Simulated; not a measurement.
# S8Na4As4, a composed functional: a self-consistent calculation at fixed positions

Program: an electronic-structure code (development build), plane waves with its own PAW datasets. The cell is a known structure type with other elements put in, at an estimated volume, with no exact symmetry. It was generated, and needn't be a real material.

## Input

Lengths are in Å, energies in eV and positions fractional. Keys for the starting density, mixing and convergence are left out.

```yaml
crystal:
  lattice:
    - [4.40992546, -0.17107386, 4.3943833]
    - [-0.02933191, 11.34594373, -0.43726623]
    - [-3.7541868, -0.15062115, 4.18659604]
  atoms:
    - { symbol: S, position: [0.591153, 0.131692, 0.240833] }
    - { symbol: S, position: [0.404491, 0.621016, 0.269014] }
    - { symbol: S, position: [0.408955, 0.876018, 0.772364] }
    - { symbol: S, position: [0.601456, 0.382762, 0.728611] }
    - { symbol: Na, position: [0.514061, 0.120917, 0.732121] }
    - { symbol: Na, position: [0.493086, 0.622509, 0.776545] }
    - { symbol: Na, position: [0.48841, 0.870857, 0.277678] }
    - { symbol: Na, position: [0.504756, 0.37781, 0.225651] }
    - { symbol: S, position: [0.027475, 0.157394, 0.618383] }
    - { symbol: S, position: [0.985862, 0.662104, 0.867537] }
    - { symbol: S, position: [0.976078, 0.84089, 0.349483] }
    - { symbol: S, position: [0.019064, 0.340814, 0.14082] }
    - { symbol: As, position: [0.960114, 0.144991, 0.219946] }
    - { symbol: As, position: [0.046432, 0.637655, 0.281867] }
    - { symbol: As, position: [0.03943, 0.859106, 0.784427] }
    - { symbol: As, position: [0.972071, 0.362797, 0.727235] }
kpoints:
  mp_grid: { grid: [3, 2, 3], shift: [0.0, 0.5, 0.5] }
magnetization:
  spin_polarized: false
scf:
  occupations: { method: fermi_dirac }
  lower_state_search: "off"
hamiltonian:
  pseudopotentials: { kind: paw }
  xc: { exchange: pbe, correlation: lda }
basis:
  ecutwfc: 420
```

## Result

- Free energy: -32925.9301 eV per cell, -2057.8706 eV per atom (its zero depends on the PAW datasets)
- Energy extrapolated to zero smearing: -32925.9296 eV per cell
- Valence electrons: 144
- k-points at the start of the run: 9
- Spin: not polarised

Electrons near each atom are the smooth valence density's integral over a sphere (radii in Å: S 1.32, Na 1.40, As 1.40). The spheres may overlap, only waves up to 11 Å⁻¹ are summed, and the values aren't ionic charges.

| Atom | Electrons |
|---|---|
| S 1 | 5.35 |
| S 2 | 5.37 |
| S 3 | 5.34 |
| S 4 | 5.31 |
| Na 5 | 8.23 |
| Na 6 | 8.23 |
| Na 7 | 8.23 |
| Na 8 | 8.23 |
| S 9 | 5.33 |
| S 10 | 5.34 |
| S 11 | 5.27 |
| S 12 | 5.36 |
| As 13 | 14.06 |
| As 14 | 13.94 |
| As 15 | 13.92 |
| As 16 | 13.86 |

Long-wave Fourier components of the smooth valence density, as the integral over the cell of the density times exp(-iG·r), in electrons:

| h k l | d, Å | Re | Im |
|---|---|---|---|
| 0 1 0 | 11.322 | -1.25 | 0.12 |
| 1 0 0 | 6.210 | 22.0 | -1.53 |
| 0 2 0 | 5.661 | -17.0 | 0.19 |
| 0 0 1 | 5.610 | 0.73 | -0.76 |
| 1 -1 0 | 5.572 | -16.7 | 1.46 |
| 1 1 0 | 5.325 | 15.8 | 0.24 |
| 0 1 -1 | 5.132 | -1.47 | 0.08 |
| 0 1 1 | 4.928 | -2.96 | 0.73 |
| 1 -2 0 | 4.300 | -16.4 | -0.46 |
| 1 0 1 | 4.271 | 0.32 | -0.06 |
| 1 -1 1 | 4.100 | 15.1 | -0.52 |
| 0 2 -1 | 4.090 | 20.4 | -1.03 |
| 1 2 0 | 4.076 | -15.3 | 0.64 |
| 1 0 -1 | 4.062 | 0.89 | 0.37 |

This state isn't known to be the ground state.
